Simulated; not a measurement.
# Ta2O5, PBE: a self-consistent calculation at fixed positions

Program: an electronic-structure code (development build), plane waves with its own PAW datasets. The cell matches entry 2102124 of the Crystallography Open Database, at 1.000 times its volume per atom.

## Input

Lengths are in Å, energies in eV and positions fractional. Keys for the starting density, mixing and convergence are left out.

```yaml
crystal:
  lattice:
    - [2.6126, 2.34955, 0.0]
    - [2.6126, -2.34955, 0.0]
    - [1.82822, 0.0, -5.56057]
  atoms:
    - { symbol: Ta, position: [0.2172, 0.2172, 0.7304] }
    - { symbol: Ta, position: [0.7828, 0.7828, 0.2696] }
    - { symbol: O, position: [0.353, 0.025, 0.066] }
    - { symbol: O, position: [0.975, 0.647, 0.934] }
    - { symbol: O, position: [0.771, 0.409, 0.677] }
    - { symbol: O, position: [0.591, 0.229, 0.323] }
    - { symbol: O, position: [0.201, 0.799, 0.5] }
kpoints:
  mp_grid: { grid: [5, 5, 3], shift: [0.0, 0.0, 0.0] }
magnetization:
  spin_polarized: false
scf:
  occupations: { method: gaussian, width: 0.1027 }
  lower_state_search: "off"
hamiltonian:
  pseudopotentials: { kind: paw }
  xc: pbe
basis:
  ecutwfc: 420
```

## Result

- Free energy: -22702.4742 eV per cell, -3243.2106 eV per atom (its zero depends on the PAW datasets)
- Energy extrapolated to zero smearing: -22702.4742 eV per cell
- Valence electrons: 56
- k-points at the start of the run: 24
- Spin: not polarised

Electrons near each atom are the smooth valence density's integral over a sphere (radii in Å: Ta 1.40, O 0.95). The spheres may overlap, only waves up to 11 Å⁻¹ are summed, and the values aren't ionic charges.

| Atom | Electrons |
|---|---|
| Ta 1 | 12.03 |
| Ta 2 | 12.03 |
| O 3 | 5.76 |
| O 4 | 5.76 |
| O 5 | 6.01 |
| O 6 | 6.01 |
| O 7 | 5.81 |

Long-wave Fourier components of the smooth valence density, as its integral over the cell times exp(-iG·r), in electrons:

| h k l | d, Å | Re | Im |
|---|---|---|---|
| 0 0 1 | 5.561 | -2.67 | 0.00 |
| 0 1 0 | 3.413 | 2.89 | 0.32 |
| 1 0 0 | 3.413 | 2.89 | -0.32 |
| 0 1 1 | 3.235 | 11.1 | -5.64 |
| 1 0 1 | 3.235 | 11.1 | 5.64 |
| 0 0 2 | 2.780 | -6.49 | 0.00 |
| 0 1 -1 | 2.665 | -6.41 | 7.69 |
| 1 0 -1 | 2.665 | -6.41 | -7.69 |
| 1 1 1 | 2.587 | -1.24 | 0.00 |
| 1 1 0 | 2.482 | -7.55 | 0.00 |
| 0 1 2 | 2.425 | -1.94 | 7.56 |
| 1 0 2 | 2.425 | -1.94 | -7.56 |
| 1 -1 0 | 2.350 | -2.00 | -14.3 |
| 1 1 2 | 2.229 | -3.59 | 0.00 |

This state isn't known to be the ground state.
